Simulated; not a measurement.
# Si4O8, r2SCAN: a self-consistent calculation at fixed positions

Program: an electronic-structure code (development build), plane waves with its own PAW datasets. The cell matches entry 9006304 of the Crystallography Open Database, at 1.016 times its volume per atom.

## Input

Lengths are in Å, energies in eV and positions fractional. Keys for the starting density, mixing and convergence are left out.

```yaml
crystal:
  lattice:
    - [4.74532663, 0.0, 0.0]
    - [-1.26086029, 4.40906572, 0.0]
    - [-0.35568087, -0.20147711, 6.05686781]
  atoms:
    - { symbol: Si, position: [0.9244, 0.88732, 0.09823] }
    - { symbol: Si, position: [0.04628, 0.67669, 0.54485] }
    - { symbol: Si, position: [0.28983, 0.49012, 0.16406] }
    - { symbol: Si, position: [0.56482, 0.15851, 0.81421] }
    - { symbol: O, position: [0.83179, 0.74573, 0.33781] }
    - { symbol: O, position: [0.29799, 0.54261, 0.43287] }
    - { symbol: O, position: [0.24088, 0.00747, 0.67014] }
    - { symbol: O, position: [0.99265, 0.23923, 0.13734] }
    - { symbol: O, position: [0.69292, 0.86751, 0.8846] }
    - { symbol: O, position: [0.51991, 0.33202, 0.04662] }
    - { symbol: O, position: [0.21255, 0.77809, 0.0464] }
    - { symbol: O, position: [0.82618, 0.40998, 0.68894] }
kpoints:
  mp_grid: { grid: [4, 4, 3], shift: [0.5, 0.5, 0.0] }
magnetization:
  spin_polarized: false
scf:
  occupations: { method: fermi_dirac }
  lower_state_search: "off"
hamiltonian:
  pseudopotentials: { kind: paw }
  xc: r2scan
basis:
  ecutwfc: 500
```

## Result

- Free energy: -7116.3889 eV per cell, -593.0324 eV per atom (its zero depends on the PAW datasets)
- Energy extrapolated to zero smearing: -7116.3889 eV per cell
- Valence electrons: 64
- k-points at the start of the run: 24
- Spin: not polarised

Electrons near each atom are the smooth valence density's integral over a sphere (radii in Å: Si 1.40, O 0.95). The spheres may overlap, only waves up to 11 Å⁻¹ are summed, and the values aren't ionic charges.

| Atom | Electrons |
|---|---|
| Si 1 | 7.47 |
| Si 2 | 6.40 |
| Si 3 | 7.39 |
| Si 4 | 6.36 |
| O 5 | 5.99 |
| O 6 | 5.98 |
| O 7 | 5.92 |
| O 8 | 6.15 |
| O 9 | 6.00 |
| O 10 | 5.98 |
| O 11 | 6.04 |
| O 12 | 5.94 |

Long-wave Fourier components of the smooth valence density, as its integral over the cell times exp(-iG·r), in electrons:

| h k l | d, Å | Re | Im |
|---|---|---|---|
| 0 0 1 | 6.057 | 7.77 | -1.41 |
| 1 0 0 | 4.553 | 4.71 | -1.16 |
| 0 1 0 | 4.407 | -2.46 | 3.98 |
| 1 0 -1 | 3.759 | -0.10 | 7.29 |
| 1 -1 0 | 3.722 | 0.03 | -2.94 |
| 0 1 -1 | 3.621 | 3.44 | -9.67 |
| 1 0 1 | 3.530 | -6.66 | -1.41 |
| 0 1 1 | 3.508 | 8.20 | 2.43 |
| 1 -1 -1 | 3.208 | -7.00 | 7.67 |
| 1 -1 1 | 3.136 | 5.99 | -5.29 |
| 0 0 2 | 3.028 | 2.83 | -5.94 |
| 1 1 0 | 2.803 | 2.54 | 0.62 |
| 1 1 -1 | 2.605 | -3.98 | 4.22 |
| 1 0 -2 | 2.601 | 1.49 | -1.74 |

This state isn't known to be the ground state.
